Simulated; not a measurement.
# H3CaNiSr2Pd2Sn6, PBE: a self-consistent calculation at fixed positions

Program: an electronic-structure code (development build), plane waves with its own PAW datasets. The cell is a stack of two films. It was generated, and needn't be a real material.

## Input

Lengths are in Å, energies in eV and positions fractional. Keys for the starting density, mixing and convergence are left out.

```yaml
crystal:
  lattice:
    - [4.926161, 0.002861, -0.016243]
    - [-2.460033, 5.269025, 0.022408]
    - [-0.041438, 0.034209, 12.594482]
  atoms:
    - { symbol: H, position: [0.253594, 0.575543, 0.105972] }
    - { symbol: H, position: [0.759434, 0.570298, 0.095394] }
    - { symbol: H, position: [0.259595, 0.117082, 0.099298] }
    - { symbol: Ca, position: [0.722813, 0.076319, 0.107474] }
    - { symbol: Ni, position: [0.048717, 0.748499, 0.026401] }
    - { symbol: Sr, position: [0.23403, 0.081255, 0.227744] }
    - { symbol: Sr, position: [0.401395, 0.369621, 0.628447] }
    - { symbol: Pd, position: [0.753946, 0.03052, 0.488394] }
    - { symbol: Pd, position: [0.866159, 0.253725, 0.891036] }
    - { symbol: Sn, position: [0.153607, 0.846341, 0.540766] }
    - { symbol: Sn, position: [0.322632, 0.117555, 0.939702] }
    - { symbol: Sn, position: [0.585488, 0.678316, 0.334606] }
    - { symbol: Sn, position: [0.749699, 0.992839, 0.719556] }
    - { symbol: Sn, position: [0.916558, 0.382528, 0.39101] }
    - { symbol: Sn, position: [0.084684, 0.714692, 0.790414] }
kpoints:
  mp_grid: { grid: [4, 4, 2], shift: [0.0, 0.0, 0.5] }
magnetization:
  spin_polarized: false
scf:
  occupations: { method: fermi_dirac }
  lower_state_search: "off"
hamiltonian:
  pseudopotentials: { kind: paw }
  xc: pbe
basis:
  ecutwfc: 420
```

## Result

- Free energy: -64881.3393 eV per cell, -4325.4226 eV per atom (its zero depends on the PAW datasets)
- Energy extrapolated to zero smearing: -64881.2305 eV per cell
- Valence electrons: 171
- k-points at the start of the run: 16
- Spin: not polarised

Electrons near each atom are the smooth valence density's integral over a sphere (radii in Å: H 0.66, Ca 1.40, Ni 1.38, Sr 1.40, Pd 1.40, Sn 1.40). The spheres may overlap, only waves up to 11 Å⁻¹ are summed, and the values aren't ionic charges.

| Atom | Electrons |
|---|---|
| H 1 | 0.54 |
| H 2 | 0.62 |
| H 3 | 0.78 |
| Ca 4 | 8.55 |
| Ni 5 | 17.69 |
| Sr 6 | 8.35 |
| Sr 7 | 8.07 |
| Pd 8 | 17.62 |
| Pd 9 | 17.41 |
| Sn 10 | 12.28 |
| Sn 11 | 12.51 |
| Sn 12 | 12.25 |
| Sn 13 | 12.32 |
| Sn 14 | 12.53 |
| Sn 15 | 12.25 |

Long-wave Fourier components of the smooth valence density, as its integral over the cell times exp(-iG·r), in electrons:

| h k l | d, Å | Re | Im |
|---|---|---|---|
| 0 0 1 | 12.594 | 1.23 | 11.2 |
| 0 0 2 | 6.297 | 24.0 | 17.9 |
| 0 1 0 | 5.270 | 32.5 | 1.47 |
| 0 1 1 | 4.871 | 4.66 | 3.20 |
| 0 1 -1 | 4.853 | -2.78 | -12.8 |
| 1 0 0 | 4.465 | 29.7 | 14.5 |
| 1 -1 0 | 4.461 | -21.2 | -1.70 |
| 1 -1 -1 | 4.216 | -10.9 | -15.8 |
| 1 0 -1 | 4.213 | 12.1 | -24.8 |
| 1 0 1 | 4.203 | 16.1 | -4.15 |
| 0 0 3 | 4.198 | 1.93 | -5.53 |
| 1 -1 1 | 4.194 | -8.55 | -35.6 |
| 0 1 2 | 4.053 | 27.1 | -15.5 |
| 0 1 -2 | 4.031 | -0.58 | 13.2 |

This state isn't known to be the ground state.
